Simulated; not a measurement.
# Sc12Ag12Sn12, r2SCAN: a self-consistent calculation at fixed positions

Program: an electronic-structure code (development build), plane waves with its own PAW datasets. The cell is a slab in vacuum. It was generated, and needn't be a real material.

## Input

Lengths are in Å, energies in eV and positions fractional. Keys for the starting density, mixing and convergence are left out.

```yaml
crystal:
  lattice:
    - [4.352237, 0.0, 0.0]
    - [0.046124, -7.172845, 0.0]
    - [0.0, 0.0, 31.614775]
  atoms:
    - { symbol: Sc, position: [0.368724, 0.887883, 0.179121] }
    - { symbol: Sc, position: [0.348538, 0.395831, 0.38161] }
    - { symbol: Sc, position: [0.199369, 0.805667, 0.570402] }
    - { symbol: Sc, position: [0.143254, 0.273388, 0.765824] }
    - { symbol: Sc, position: [0.455205, 0.304313, 0.091547] }
    - { symbol: Sc, position: [0.31001, 0.696479, 0.287239] }
    - { symbol: Sc, position: [0.221657, 0.200459, 0.482205] }
    - { symbol: Sc, position: [0.23666, 0.588066, 0.659796] }
    - { symbol: Sc, position: [0.5386, 0.949822, 0.010522] }
    - { symbol: Sc, position: [0.4208, 0.456286, 0.204432] }
    - { symbol: Sc, position: [0.323724, 0.824224, 0.397721] }
    - { symbol: Sc, position: [0.222847, 0.352864, 0.589334] }
    - { symbol: Ag, position: [0.060914, 0.631825, 0.039893] }
    - { symbol: Ag, position: [0.830773, 0.086042, 0.237786] }
    - { symbol: Ag, position: [0.830112, 0.505854, 0.429079] }
    - { symbol: Ag, position: [0.751914, 0.945126, 0.622312] }
    - { symbol: Ag, position: [0.971713, 0.974533, 0.096932] }
    - { symbol: Ag, position: [0.894609, 0.445072, 0.293408] }
    - { symbol: Ag, position: [0.778552, 0.848157, 0.475225] }
    - { symbol: Ag, position: [0.660871, 0.314404, 0.673615] }
    - { symbol: Ag, position: [0.93123, 0.596953, 0.14131] }
    - { symbol: Ag, position: [0.851077, 0.022874, 0.339897] }
    - { symbol: Ag, position: [0.714771, 0.46313, 0.525993] }
    - { symbol: Ag, position: [0.67088, 0.922654, 0.716776] }
    - { symbol: Sn, position: [0.025468, 0.261725, 0.025712] }
    - { symbol: Sn, position: [0.866601, 0.668381, 0.225158] }
    - { symbol: Sn, position: [0.79256, 0.152335, 0.419149] }
    - { symbol: Sn, position: [0.796258, 0.530316, 0.608648] }
    - { symbol: Sn, position: [0.968256, 0.212138, 0.152361] }
    - { symbol: Sn, position: [0.853389, 0.674991, 0.349931] }
    - { symbol: Sn, position: [0.688061, 0.15928, 0.538127] }
    - { symbol: Sn, position: [0.627229, 0.551119, 0.733753] }
    - { symbol: Sn, position: [0.347057, 0.712281, 0.095057] }
    - { symbol: Sn, position: [0.345562, 0.167641, 0.2895] }
    - { symbol: Sn, position: [0.26222, 0.633324, 0.485254] }
    - { symbol: Sn, position: [0.153279, 0.103031, 0.667348] }
kpoints:
  mp_grid: { grid: [4, 3, 1], shift: [0.5, 0.5, 0.0] }
magnetization:
  spin_polarized: false
scf:
  occupations: { method: gaussian, width: 0.2915 }
  lower_state_search: "off"
hamiltonian:
  pseudopotentials: { kind: paw }
  xc: r2scan
basis:
  ecutwfc: 500
```

## Result

- Free energy: -189396.8436 eV per cell, -5261.0234 eV per atom (its zero depends on the PAW datasets)
- Energy extrapolated to zero smearing: -189396.5084 eV per cell
- Valence electrons: 528
- k-points at the start of the run: 6
- Spin: not polarised

Electrons near each atom are the smooth valence density's integral over a sphere (radii in Å: Sc 1.40, Ag 1.40, Sn 1.40). The spheres may overlap, only waves up to 11 Å⁻¹ are summed, and the values aren't ionic charges.

| Atom | Electrons |
|---|---|
| Sc 1 | 9.37 |
| Sc 2 | 9.46 |
| Sc 3 | 9.37 |
| Sc 4 | 9.19 |
| Sc 5 | 9.42 |
| Sc 6 | 9.55 |
| Sc 7 | 9.53 |
| Sc 8 | 9.64 |
| Sc 9 | 9.19 |
| Sc 10 | 9.52 |
| Sc 11 | 9.44 |
| Sc 12 | 9.85 |
| Ag 13 | 18.32 |
| Ag 14 | 18.09 |
| Ag 15 | 18.34 |
| Ag 16 | 18.18 |
| Ag 17 | 18.30 |
| Ag 18 | 18.36 |
| Ag 19 | 18.20 |
| Ag 20 | 18.40 |
| Ag 21 | 18.29 |
| Ag 22 | 18.21 |
| Ag 23 | 18.54 |
| Ag 24 | 17.99 |
| Sn 25 | 12.30 |
| Sn 26 | 12.65 |
| Sn 27 | 12.55 |
| Sn 28 | 12.83 |
| Sn 29 | 12.50 |
| Sn 30 | 12.73 |
| Sn 31 | 12.72 |
| Sn 32 | 12.35 |
| Sn 33 | 12.81 |
| Sn 34 | 12.30 |
| Sn 35 | 12.48 |
| Sn 36 | 12.42 |

Long-wave Fourier components of the smooth valence density, as its integral over the cell times exp(-iG·r), in electrons:

| h k l | d, Å | Re | Im |
|---|---|---|---|
| 0 0 1 | 31.615 | -110 | -95.1 |
| 0 0 2 | 15.807 | -3.53 | -106 |
| 0 0 3 | 10.538 | 39.5 | -50.8 |
| 0 0 4 | 7.904 | 8.32 | -1.82 |
| 0 1 0 | 7.173 | -19.5 | 0.30 |
| 0 1 1 | 6.995 | 31.5 | 15.2 |
| 0 1 -1 | 6.995 | -3.19 | 5.68 |
| 0 1 2 | 6.532 | -7.75 | 15.9 |
| 0 1 -2 | 6.532 | -12.7 | 16.4 |
| 0 0 5 | 6.323 | -37.1 | -29.8 |
| 0 1 3 | 5.930 | 35.6 | -11.4 |
| 0 1 -3 | 5.930 | 0.83 | -12.5 |
| 0 1 4 | 5.312 | -9.22 | -3.71 |
| 0 1 -4 | 5.312 | -6.78 | -16.3 |

This state isn't known to be the ground state.
